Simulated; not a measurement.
# Si2PrCo2, r2SCAN with spin-orbit coupling: a self-consistent calculation at fixed positions

Program: an electronic-structure code (development build), plane waves with its own PAW datasets. The cell is a known structure type with other elements put in, then strained and with its atoms displaced. It was generated, and needn't be a real material.

## Input

Lengths are in Å, energies in eV and positions fractional. Keys for the starting density, mixing and convergence are left out.

```yaml
crystal:
  lattice:
    - [0.015952, 3.887249, -0.029063]
    - [3.854859, 0.015952, 0.036239]
    - [1.890061, 1.987965, -4.899154]
  atoms:
    - { symbol: Si, position: [0.431153, 0.485508, 0.177907] }
    - { symbol: Si, position: [0.595919, 0.553473, 0.767249] }
    - { symbol: Pr, position: [0.981938, 0.994717, 0.006628], spin: 2, spin_axis: [0.33662, 0.35406, -0.87254] }
    - { symbol: Co, position: [0.81769, 0.262921, 0.450354], spin: -3, spin_axis: [0.33662, 0.35406, -0.87254] }
    - { symbol: Co, position: [0.272733, 0.733526, 0.506787], spin: 3, spin_axis: [0.33662, 0.35406, -0.87254] }
kpoints:
  mp_grid: { grid: [5, 5, 4], shift: [0.5, 0.5, 0.5] }
magnetization:
  noncollinear: true
  spin_orbit: true
scf:
  occupations: { method: fermi_dirac }
hamiltonian:
  pseudopotentials: { kind: paw_fr }
  xc: r2scan
basis:
  ecutwfc: 500
```

## Result

- Free energy: -18472.4073 eV per cell, -3694.4815 eV per atom (its zero depends on the PAW datasets)
- Energy extrapolated to zero smearing: -18472.3403 eV per cell
- Valence electrons: 55
- k-points at the start of the run: 100
- Spin: spinor wavefunctions
- Total spin moment of the cell: about (0.6, 0.7, -1.6) μB

Electrons near each atom are the smooth valence density's integral over a sphere (radii in Å: Si 1.40, Pr 1.40, Co 1.39). The spheres may overlap, only waves up to 11 Å⁻¹ are summed, and the values aren't ionic charges. The spin moments are the program's own, under a smooth weight round each atom that overlaps its neighbours', so an atom can show some of a neighbour's spin and they needn't add up to the total.

| Atom | Electrons | Spin moment (x, y, z), μB |
|---|---|---|
| Si 1 | 4.15 | 0.01, 0.01, -0.02 |
| Si 2 | 4.08 | 0.00, 0.00, 0.00 |
| Pr 3 | 10.68 | 0.58, 0.61, -1.51 |
| Co 4 | 16.88 | -0.34, -0.36, 0.89 |
| Co 5 | 16.95 | 0.29, 0.30, -0.75 |

Long-wave Fourier components of the smooth valence density, as its integral over the cell times exp(-iG·r), in electrons:

| h k l | d, Å | Re | Im |
|---|---|---|---|
| 0 0 1 | 4.902 | -18.8 | -4.13 |
| 1 0 1 | 3.632 | 5.66 | 0.17 |
| 0 1 0 | 3.610 | 1.18 | 0.64 |
| 1 0 0 | 3.595 | 7.78 | -0.04 |
| 0 1 1 | 3.564 | 3.15 | -0.47 |
| 1 1 1 | 2.748 | -17.6 | 3.80 |
| 1 -1 0 | 2.725 | -16.6 | 7.46 |
| 1 0 2 | 2.520 | -0.21 | 0.35 |
| 0 1 -1 | 2.516 | 10.1 | -0.41 |
| 1 0 -1 | 2.483 | -2.30 | 3.49 |
| 0 1 2 | 2.470 | 10.3 | 1.57 |
| 0 0 2 | 2.451 | 23.3 | 4.95 |
| 1 -1 1 | 2.406 | 25.9 | -3.26 |
| 1 1 0 | 2.400 | 25.0 | -5.41 |

This state isn't known to be the ground state. An open f shell has many self-consistent states, and a run often ends in a higher one.
